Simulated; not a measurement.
# Ba4Mn2Te2O12, r2SCAN: a self-consistent calculation at fixed positions

Program: an electronic-structure code (development build), plane waves with its own PAW datasets. The cell is strained, with displaced atoms. It was generated, and needn't be a real material.

## Input

Lengths are in Å, energies in eV and positions fractional. Keys for the starting density, mixing and convergence are left out.

```yaml
crystal:
  lattice:
    - [-4.155191, 8.339384, 4.118458]
    - [4.191556, 0.011564, 4.131694]
    - [4.195702, 4.186238, 0.007418]
  atoms:
    - { symbol: Ba, position: [0.119557, 0.340878, 0.265097] }
    - { symbol: Ba, position: [0.605399, 0.839045, 0.278516] }
    - { symbol: Ba, position: [0.388801, 0.159137, 0.722783] }
    - { symbol: Ba, position: [0.869927, 0.673154, 0.699761] }
    - { symbol: Mn, position: [0.003841, 0.000486, 0.010805] }
    - { symbol: Mn, position: [0.513943, 0.485914, 0.006802] }
    - { symbol: Te, position: [0.259254, 0.741135, 0.489768] }
    - { symbol: Te, position: [0.738988, 0.235693, 0.51725] }
    - { symbol: O, position: [0.354839, 0.665101, 0.224907] }
    - { symbol: O, position: [0.868208, 0.123117, 0.264785] }
    - { symbol: O, position: [0.157053, 0.868257, 0.270464] }
    - { symbol: O, position: [0.612777, 0.33646, 0.313913] }
    - { symbol: O, position: [0.122084, 0.861476, 0.7356] }
    - { symbol: O, position: [0.638673, 0.370188, 0.708029] }
    - { symbol: O, position: [0.352227, 0.63341, 0.759829] }
    - { symbol: O, position: [0.874387, 0.142535, 0.701298] }
    - { symbol: O, position: [0.131563, 0.386028, 0.731459] }
    - { symbol: O, position: [0.647877, 0.870939, 0.755132] }
    - { symbol: O, position: [0.388843, 0.101247, 0.272866] }
    - { symbol: O, position: [0.880134, 0.64847, 0.244737] }
kpoints:
  mp_grid: { grid: [2, 4, 4], shift: [0.5, 0.5, 0.5] }
magnetization:
  spin_polarized: false
scf:
  occupations: { method: fermi_dirac }
  lower_state_search: "off"
hamiltonian:
  pseudopotentials: { kind: paw }
  xc: r2scan
basis:
  ecutwfc: 500
```

## Result

- Free energy: -52482.1855 eV per cell, -2624.1093 eV per atom (its zero depends on the PAW datasets)
- Energy extrapolated to zero smearing: -52481.9492 eV per cell
- Valence electrons: 174
- k-points at the start of the run: 16
- Spin: not polarised

Electrons near each atom are the smooth valence density's integral over a sphere (radii in Å: Ba 1.40, Mn 1.40, Te 1.40, O 0.95). The spheres may overlap, only waves up to 11 Å⁻¹ are summed, and the values aren't ionic charges.

| Atom | Electrons |
|---|---|
| Ba 1 | 7.37 |
| Ba 2 | 7.38 |
| Ba 3 | 7.39 |
| Ba 4 | 7.41 |
| Mn 5 | 14.23 |
| Mn 6 | 14.18 |
| Te 7 | 15.38 |
| Te 8 | 15.28 |
| O 9 | 5.78 |
| O 10 | 5.69 |
| O 11 | 5.87 |
| O 12 | 5.79 |
| O 13 | 5.65 |
| O 14 | 5.87 |
| O 15 | 5.72 |
| O 16 | 5.74 |
| O 17 | 5.71 |
| O 18 | 5.80 |
| O 19 | 5.72 |
| O 20 | 5.64 |

Long-wave Fourier components of the smooth valence density, as the integral over the cell of the density times exp(-iG·r), in electrons:

| h k l | d, Å | Re | Im |
|---|---|---|---|
| 1 0 0 | 9.583 | -2.46 | 0.11 |
| 0 1 1 | 5.051 | 1.61 | -0.37 |
| 1 0 1 | 5.036 | -2.98 | -1.76 |
| 0 1 0 | 4.988 | 3.23 | 0.99 |
| 1 1 1 | 4.819 | -6.83 | -3.23 |
| 0 0 1 | 4.808 | -10.7 | -1.02 |
| 1 -1 0 | 4.801 | -1.73 | -0.79 |
| 2 0 0 | 4.791 | -2.77 | -2.55 |
| 1 -1 -1 | 4.184 | 45.8 | -1.19 |
| 2 0 1 | 4.175 | 46.4 | -5.42 |
| 1 1 0 | 4.125 | 46.4 | 3.76 |
| 2 -1 0 | 3.825 | 6.04 | 9.51 |
| 2 1 1 | 3.815 | 1.34 | 1.51 |
| 1 0 -1 | 3.810 | 4.68 | -3.92 |

This state isn't known to be the ground state. Spin polarisation was switched off, and a magnetic state may lie much lower.
